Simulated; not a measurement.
# Eu4Zn8, PBE: a self-consistent calculation at fixed positions

Program: an electronic-structure code (development build), plane waves with its own PAW datasets. The cell is a known structure type with other elements put in, then strained and with its atoms displaced. It was generated, and needn't be a real material.

## Input

Lengths are in Å, energies in eV and positions fractional. Keys for the starting density, mixing and convergence are left out.

```yaml
crystal:
  lattice:
    - [3.36737, 5.770866, 0.091633]
    - [-3.096633, 5.614555, -0.02161]
    - [0.183706, 0.065584, 10.463583]
  atoms:
    - { symbol: Eu, position: [0.303539, 0.34672, 0.065419] }
    - { symbol: Eu, position: [0.663665, 0.644166, 0.558556] }
    - { symbol: Eu, position: [0.330757, 0.344033, 0.441415] }
    - { symbol: Eu, position: [0.699806, 0.627496, 0.930065] }
    - { symbol: Zn, position: [0.002377, 0.011061, 0.00766] }
    - { symbol: Zn, position: [0.985618, 0.018356, 0.490772] }
    - { symbol: Zn, position: [0.84972, 0.809906, 0.231942] }
    - { symbol: Zn, position: [0.162933, 0.661108, 0.749323] }
    - { symbol: Zn, position: [0.347677, 0.826024, 0.249064] }
    - { symbol: Zn, position: [0.140087, 0.182699, 0.764202] }
    - { symbol: Zn, position: [0.839061, 0.310306, 0.241372] }
    - { symbol: Zn, position: [0.656021, 0.168599, 0.737721] }
kpoints:
  mp_grid: { grid: [3, 3, 2], shift: [0.0, 0.0, 0.0] }
magnetization:
  spin_polarized: false
scf:
  occupations: { method: fermi_dirac }
  lower_state_search: "off"
hamiltonian:
  pseudopotentials: { kind: paw }
  xc: pbe
basis:
  ecutwfc: 420
```

## Result

- Free energy: -61589.5615 eV per cell, -5132.4635 eV per atom (its zero depends on the PAW datasets)
- Energy extrapolated to zero smearing: -61587.6539 eV per cell
- Valence electrons: 164
- k-points at the start of the run: 10
- Spin: not polarised

Electrons near each atom are the smooth valence density's integral over a sphere (radii in Å: Eu 1.40, Zn 1.40). The spheres may overlap, only waves up to 11 Å⁻¹ are summed, and the values aren't ionic charges.

| Atom | Electrons |
|---|---|
| Eu 1 | 14.64 |
| Eu 2 | 14.63 |
| Eu 3 | 14.63 |
| Eu 4 | 14.64 |
| Zn 5 | 10.89 |
| Zn 6 | 10.87 |
| Zn 7 | 10.88 |
| Zn 8 | 10.86 |
| Zn 9 | 10.87 |
| Zn 10 | 10.88 |
| Zn 11 | 10.89 |
| Zn 12 | 10.86 |

Long-wave Fourier components of the smooth valence density, as its integral over the cell times exp(-iG·r), in electrons:

| h k l | d, Å | Re | Im |
|---|---|---|---|
| 0 0 1 | 10.458 | 1.40 | -0.80 |
| 1 0 0 | 5.733 | 10.8 | 1.16 |
| 1 1 0 | 5.688 | 5.83 | -2.44 |
| 0 1 0 | 5.503 | -3.74 | -4.50 |
| 0 0 2 | 5.229 | -3.65 | -2.75 |
| 1 0 1 | 5.106 | 5.04 | -1.50 |
| 1 1 1 | 5.020 | -4.03 | -2.69 |
| 1 1 -1 | 4.973 | -3.65 | -1.20 |
| 1 0 -1 | 4.952 | 8.38 | -0.32 |
| 0 1 -1 | 4.919 | -3.13 | 3.28 |
| 0 1 1 | 4.822 | 2.24 | -3.07 |
| 1 0 2 | 3.935 | -3.43 | 0.51 |
| 1 1 2 | 3.871 | -1.11 | -2.53 |
| 0 1 -2 | 3.837 | -9.20 | -1.77 |

This state isn't known to be the ground state.
